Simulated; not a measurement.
# Pd, PBE: a self-consistent calculation at fixed positions

Program: an electronic-structure code (development build), plane waves with its own PAW datasets. The cell matches entry 1011112 of the Crystallography Open Database, at 1.058 times its volume per atom.

## Input

Lengths are in Å, energies in eV and positions fractional. Keys for the starting density, mixing and convergence are left out.

```yaml
crystal:
  lattice:
    - [0.0, 1.97004, 1.97004]
    - [1.97004, 0.0, 1.97004]
    - [1.97004, 1.97004, 0.0]
  atoms:
    - { symbol: Pd, position: [0.0, 0.0, 0.0] }
kpoints:
  mp_grid: { grid: [8, 8, 8], shift: [0.0, 0.0, 0.0] }
magnetization:
  spin_polarized: false
scf:
  occupations: { method: fermi_dirac }
  lower_state_search: "off"
hamiltonian:
  pseudopotentials: { kind: paw }
  xc: pbe
basis:
  ecutwfc: 420
```

## Result

- Free energy: -6972.8640 eV per cell, -6972.8640 eV per atom (its zero depends on the PAW datasets)
- Energy extrapolated to zero smearing: -6972.8321 eV per cell
- Valence electrons: 18
- k-points at the start of the run: 29
- Spin: not polarised

Electrons near each atom are the smooth valence density's integral over a sphere (radii in Å: Pd 1.40). The spheres may overlap, only waves up to 11 Å⁻¹ are summed, and the values aren't ionic charges.

| Atom | Electrons |
|---|---|
| Pd 1 | 17.29 |

Long-wave Fourier components of the smooth valence density, as its integral over the cell times exp(-iG·r), in electrons:

| h k l | d, Å | Re | Im |
|---|---|---|---|
| 0 0 1 | 2.275 | 8.80 | 0.00 |
| 0 1 0 | 2.275 | 8.80 | 0.00 |
| 1 0 0 | 2.275 | 8.80 | 0.00 |
| 1 1 1 | 2.275 | 8.80 | 0.00 |
| 0 1 1 | 1.970 | 7.23 | 0.00 |
| 1 0 1 | 1.970 | 7.23 | 0.00 |
| 1 1 0 | 1.970 | 7.23 | 0.00 |
| 0 1 -1 | 1.393 | 3.46 | 0.00 |
| 1 0 -1 | 1.393 | 3.46 | 0.00 |
| 1 1 2 | 1.393 | 3.46 | 0.00 |
| 1 2 1 | 1.393 | 3.46 | 0.00 |
| 1 -1 0 | 1.393 | 3.46 | 0.00 |
| 2 1 1 | 1.393 | 3.46 | 0.00 |
| 0 1 2 | 1.188 | 1.97 | 0.00 |

This state isn't known to be the ground state.
